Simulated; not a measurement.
# Ba2O6MnW, PBE +U: a self-consistent calculation at fixed positions

Program: an electronic-structure code (development build), plane waves with its own PAW datasets. The cell matches entry 1528638 of the Crystallography Open Database, at 1.017 times its volume per atom.

## Input

Lengths are in Å, energies in eV and positions fractional. Keys for the starting density, mixing and convergence are left out.

```yaml
crystal:
  lattice:
    - [0.0, 4.1197638, 4.1197638]
    - [4.1197638, 0.0, 4.1197638]
    - [4.1197638, 4.1197638, 0.0]
  atoms:
    - { symbol: Ba, position: [0.25, 0.25, 0.25], spin: 0.0 }
    - { symbol: Ba, position: [0.75, 0.75, 0.75], spin: 0.0 }
    - { symbol: O, position: [0.75, 0.25, 0.25], spin: 0.0 }
    - { symbol: O, position: [0.25, 0.75, 0.25], spin: 0.0 }
    - { symbol: O, position: [0.25, 0.75, 0.75], spin: 0.0 }
    - { symbol: O, position: [0.75, 0.25, 0.75], spin: 0.0 }
    - { symbol: O, position: [0.25, 0.25, 0.75], spin: 0.0 }
    - { symbol: O, position: [0.75, 0.75, 0.25], spin: 0.0 }
    - { symbol: Mn, position: [0.0, 0.0, 0.0], spin: 4.5 }
    - { symbol: W, position: [0.5, 0.5, 0.5], spin: 1.0 }
kpoints:
  mp_grid: { grid: [4, 4, 4], shift: [0.0, 0.0, 0.0] }
magnetization:
  spin_polarized: true
scf:
  occupations: { method: fermi_dirac }
  lower_state_search: "off"
hamiltonian:
  pseudopotentials: { kind: paw }
  xc: pbe
  hubbard:
    projectors: all-electron-ortho-atomic
    sites:
      - { species: Mn, l: d, u_eff: 4.51 }
      - { species: W, l: d, u_eff: 2.18 }
basis:
  ecutwfc: 420
```

## Result

- Free energy: -29592.1605 eV per cell, -2959.2160 eV per atom (its zero depends on the PAW datasets)
- Energy extrapolated to zero smearing: -29592.1489 eV per cell
- Valence electrons: 85
- k-points at the start of the run: 8
- Spin: collinear
- Total spin moment of the cell: about 4.9 μB

Electrons near each atom are the smooth valence density's integral over a sphere (radii in Å: Ba 1.40, O 0.95, Mn 1.40, W 1.40). The spheres may overlap, only waves up to 11 Å⁻¹ are summed, and the values aren't ionic charges. The spin moments are the program's own, from other spheres that don't overlap.

| Atom | Electrons | Spin moment, μB |
|---|---|---|
| Ba 1 | 7.38 | 0.00 |
| Ba 2 | 7.38 | 0.00 |
| O 3 | 5.67 | 0.02 |
| O 4 | 5.67 | 0.02 |
| O 5 | 5.67 | 0.02 |
| O 6 | 5.67 | 0.02 |
| O 7 | 5.67 | 0.02 |
| O 8 | 5.67 | 0.02 |
| Mn 9 | 14.64 | 4.04 |
| W 10 | 12.49 | 0.10 |

Long-wave Fourier components of the smooth valence density, as the integral over the cell of the density times exp(-iG·r), in electrons:

| h k l | d, Å | Re | Im |
|---|---|---|---|
| 0 0 1 | 4.757 | 2.34 | 0.00 |
| 0 1 0 | 4.757 | 2.34 | 0.00 |
| 1 0 0 | 4.757 | 2.34 | 0.00 |
| 1 1 1 | 4.757 | 2.34 | 0.00 |
| 0 1 1 | 4.120 | 21.0 | 0.00 |
| 1 0 1 | 4.120 | 21.0 | 0.00 |
| 1 1 0 | 4.120 | 21.0 | 0.00 |
| 0 1 -1 | 2.913 | 14.6 | 0.00 |
| 1 0 -1 | 2.913 | 14.6 | 0.00 |
| 1 1 2 | 2.913 | 14.6 | 0.00 |
| 1 2 1 | 2.913 | 14.6 | 0.00 |
| 1 -1 0 | 2.913 | 14.6 | 0.00 |
| 2 1 1 | 2.913 | 14.6 | 0.00 |
| 0 1 2 | 2.484 | 3.57 | 0.00 |

This state isn't known to be the ground state.
